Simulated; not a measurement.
# Ge2Au2Dy2, PBE +U: a self-consistent calculation at fixed positions

Program: an electronic-structure code (development build), plane waves with its own PAW datasets. The cell matches entry 1510120 of the Crystallography Open Database, at 1.028 times its volume per atom.

## Input

Lengths are in Å, energies in eV and positions fractional. Keys for the starting density, mixing and convergence are left out.

```yaml
crystal:
  lattice:
    - [4.45113844, 0.0, 0.0]
    - [-2.22556922, 3.85480092, 0.0]
    - [0.0, 0.0, 7.35330895]
  atoms:
    - { symbol: Ge, position: [0.3333, 0.6667, 0.48] }
    - { symbol: Ge, position: [0.6666, 0.3333, 0.98] }
    - { symbol: Au, position: [0.3333, 0.6667, 0.046] }
    - { symbol: Au, position: [0.6666, 0.3333, 0.546] }
    - { symbol: Dy, position: [0.0, 0.0, 0.0] }
    - { symbol: Dy, position: [0.0, 0.0, 0.5] }
kpoints:
  mp_grid: { grid: [5, 5, 3], shift: [0.0, 0.0, 0.5] }
magnetization:
  spin_polarized: true
scf:
  occupations: { method: fermi_dirac }
hamiltonian:
  pseudopotentials: { kind: paw }
  xc: pbe
  hubbard: { projectors: atomic, sites: [{ species: Dy, l: f, u_eff: 5.52 }] }
basis:
  ecutwfc: 420
```

## Result

- Free energy: -56094.5590 eV per cell, -9349.0932 eV per atom (its zero depends on the PAW datasets)
- Energy extrapolated to zero smearing: -56094.5131 eV per cell
- Valence electrons: 106
- k-points at the start of the run: 24
- Spin: collinear
- Total spin moment of the cell: about 10.6 μB

Electrons near each atom are the smooth valence density's integral over a sphere (radii in Å: Ge 1.40, Au 1.40, Dy 1.40). The spheres may overlap, only waves up to 11 Å⁻¹ are summed, and the values aren't ionic charges. The spin moments are the program's own, from other spheres that don't overlap.

| Atom | Electrons | Spin moment, μB |
|---|---|---|
| Ge 1 | 13.35 | -0.02 |
| Ge 2 | 13.35 | -0.02 |
| Au 3 | 18.27 | -0.01 |
| Au 4 | 18.27 | -0.01 |
| Dy 5 | 18.33 | 5.06 |
| Dy 6 | 18.33 | 5.06 |

Long-wave Fourier components of the smooth valence density, as its integral over the cell times exp(-iG·r), in electrons:

| h k l | d, Å | Re | Im |
|---|---|---|---|
| 0 1 0 | 3.855 | 4.11 | 0.00 |
| 1 0 0 | 3.855 | 4.10 | -0.01 |
| 1 -1 0 | 3.855 | 4.10 | -0.01 |
| 0 0 2 | 3.677 | 72.3 | -9.52 |
| 0 1 1 | 3.414 | 8.62 | 3.71 |
| 0 1 -1 | 3.414 | -8.62 | 3.71 |
| 1 0 1 | 3.414 | -8.62 | -3.71 |
| 1 0 -1 | 3.414 | 8.62 | -3.70 |
| 1 -1 1 | 3.414 | 8.62 | 3.71 |
| 1 -1 -1 | 3.414 | -8.62 | 3.70 |
| 0 1 2 | 2.660 | 5.54 | 3.38 |
| 0 1 -2 | 2.660 | 5.54 | -3.38 |
| 1 0 2 | 2.660 | 5.53 | 3.38 |
| 1 0 -2 | 2.660 | 5.53 | -3.39 |

This state isn't known to be the ground state. An open f shell has many self-consistent states, and a run often ends in a higher one.
